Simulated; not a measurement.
# Eu6O, a composed functional: a self-consistent calculation at fixed positions

Program: an electronic-structure code (development build), plane waves with its own PAW datasets. The system is an isolated atom, molecule or cluster in a periodic box.

## Input

Lengths are in Å, energies in eV and positions fractional. Keys for the starting density, mixing and convergence are left out.

```yaml
crystal:
  lattice:
    - [13.275369, 0.0, 0.0]
    - [0.0, 13.569524, 0.0]
    - [0.0, 0.0, 13.993158]
  atoms:
    - { symbol: Eu, position: [0.591798432, 0.655097388, 0.521858737] }
    - { symbol: Eu, position: [0.352544956, 0.592858202, 0.435036922] }
    - { symbol: Eu, position: [0.572978549, 0.490020108, 0.334460904] }
    - { symbol: Eu, position: [0.415315055, 0.344902612, 0.478722312] }
    - { symbol: Eu, position: [0.647455044, 0.416679861, 0.563928985] }
    - { symbol: Eu, position: [0.433920142, 0.519259298, 0.665539096] }
    - { symbol: O, position: [0.50300033, 0.502919151, 0.507648951] }
kpoints:
  mp_grid: { grid: [1, 1, 1], shift: [0.0, 0.0, 0.0] }
magnetization:
  spin_polarized: false
scf:
  occupations: { method: fermi_dirac }
  lower_state_search: standard
hamiltonian:
  pseudopotentials: { kind: paw }
  xc: { exchange: r2scan, correlation: pbesol }
basis:
  ecutwfc: 500
```

## Result

- Free energy: -53265.9241 eV per cell, -7609.4177 eV per atom (its zero depends on the PAW datasets)
- Energy extrapolated to zero smearing: -53265.5507 eV per cell
- Valence electrons: 108
- k-points at the start of the run: 1
- Spin: not polarised

Electrons near each atom are the smooth valence density's integral over a sphere (radii in Å: Eu 1.40, O 0.95). The spheres may overlap, only waves up to 11 Å⁻¹ are summed, and the values aren't ionic charges.

| Atom | Electrons |
|---|---|
| Eu 1 | 14.76 |
| Eu 2 | 14.72 |
| Eu 3 | 14.72 |
| Eu 4 | 14.73 |
| Eu 5 | 14.76 |
| Eu 6 | 14.75 |
| O 7 | 5.72 |

Long-wave Fourier components of the smooth valence density, as its integral over the cell times exp(-iG·r), in electrons:

| h k l | d, Å | Re | Im |
|---|---|---|---|
| 0 0 1 | 13.993 | -85.3 | 0.25 |
| 0 1 0 | 13.569 | -84.9 | 1.89 |
| 1 0 0 | 13.275 | -83.2 | 1.38 |
| 0 1 1 | 9.741 | 65.0 | -1.65 |
| 0 1 -1 | 9.741 | 64.1 | -0.95 |
| 1 0 1 | 9.631 | 64.1 | -1.52 |
| 1 0 -1 | 9.631 | 65.2 | -0.57 |
| 1 1 0 | 9.489 | 66.2 | -2.64 |
| 1 -1 0 | 9.489 | 64.9 | -0.36 |
| 1 1 1 | 7.854 | -48.5 | 2.20 |
| 1 1 -1 | 7.854 | -47.8 | 1.38 |
| 1 -1 1 | 7.854 | -52.2 | 1.09 |
| 1 -1 -1 | 7.854 | -46.8 | -0.14 |
| 0 0 2 | 6.997 | 40.3 | -0.54 |

This state isn't known to be the ground state.
